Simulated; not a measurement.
# Tb2Ru6B4, r2SCAN: a self-consistent calculation at fixed positions

Program: an electronic-structure code (development build), plane waves with its own PAW datasets. The cell matches entry 1510821 of the Crystallography Open Database, at 0.990 times its volume per atom.

## Input

Lengths are in Å, energies in eV and positions fractional. Keys for the starting density, mixing and convergence are left out.

```yaml
crystal:
  lattice:
    - [2.73810811, 4.74254277, 0.0]
    - [8.21432433, -4.74254277, 0.0]
    - [0.0, 0.0, 2.99971079]
  atoms:
    - { symbol: Tb, position: [0.0, 0.0, 0.0] }
    - { symbol: Tb, position: [0.5, 0.5, 0.0] }
    - { symbol: Ru, position: [0.25, 0.25, 0.5] }
    - { symbol: Ru, position: [0.75, 0.75, 0.5] }
    - { symbol: Ru, position: [0.0, 0.5, 0.5] }
    - { symbol: Ru, position: [0.5, 0.0, 0.5] }
    - { symbol: Ru, position: [0.25, 0.75, 0.5] }
    - { symbol: Ru, position: [0.75, 0.25, 0.5] }
    - { symbol: B, position: [0.0, 0.3333, 0.0] }
    - { symbol: B, position: [0.5, 0.8333, 0.0] }
    - { symbol: B, position: [0.49995, 0.16665, 0.0] }
    - { symbol: B, position: [0.99995, 0.66665, 0.0] }
kpoints:
  mp_grid: { grid: [4, 2, 6], shift: [0.0, 0.5, 0.5] }
magnetization:
  spin_polarized: true
scf:
  occupations: { method: fermi_dirac }
hamiltonian:
  pseudopotentials: { kind: paw }
  xc: r2scan
basis:
  ecutwfc: 500
```

## Result

- Free energy: -55890.5025 eV per cell, -4657.5419 eV per atom (its zero depends on the PAW datasets)
- Energy extrapolated to zero smearing: -55890.3421 eV per cell
- Valence electrons: 146
- k-points at the start of the run: 24 (the crystal's symmetry wasn't imposed)
- Spin: collinear
- Total spin moment of the cell: about 11.1 μB

Electrons near each atom are the smooth valence density's integral over a sphere (radii in Å: Tb 1.40, Ru 1.40, B 1.15). The spheres may overlap, only waves up to 11 Å⁻¹ are summed, and the values aren't ionic charges. The spin moments are the program's own, from other spheres that don't overlap.

| Atom | Electrons | Spin moment, μB |
|---|---|---|
| Tb 1 | 16.82 | 6.11 |
| Tb 2 | 16.82 | 6.11 |
| Ru 3 | 15.58 | -0.19 |
| Ru 4 | 15.58 | -0.19 |
| Ru 5 | 15.58 | -0.18 |
| Ru 6 | 15.58 | -0.18 |
| Ru 7 | 15.58 | -0.19 |
| Ru 8 | 15.58 | -0.19 |
| B 9 | 3.20 | 0.00 |
| B 10 | 3.20 | 0.00 |
| B 11 | 3.20 | 0.00 |
| B 12 | 3.20 | 0.00 |

Long-wave Fourier components of the smooth valence density, as its integral over the cell times exp(-iG·r), in electrons:

| h k l | d, Å | Re | Im |
|---|---|---|---|
| 1 -1 0 | 4.742 | -0.15 | 0.00 |
| 0 2 0 | 4.742 | -0.14 | 0.00 |
| 1 1 0 | 4.742 | -0.15 | 0.00 |
| 0 0 1 | 3.000 | -29.5 | 0.00 |
| 1 -3 0 | 2.738 | 7.96 | 0.00 |
| 2 0 0 | 2.738 | 7.95 | 0.00 |
| 1 3 0 | 2.738 | 7.96 | 0.00 |
| 1 -1 1 | 2.535 | 33.9 | 0.00 |
| 1 -1 -1 | 2.535 | 33.9 | 0.00 |
| 0 2 1 | 2.535 | 33.9 | 0.00 |
| 0 2 -1 | 2.535 | 33.9 | 0.00 |
| 1 1 1 | 2.535 | 33.9 | 0.00 |
| 1 1 -1 | 2.535 | 33.9 | 0.00 |
| 2 -2 0 | 2.371 | 61.2 | 0.00 |

This state isn't known to be the ground state. An open f shell has many self-consistent states, and a run often ends in a higher one.
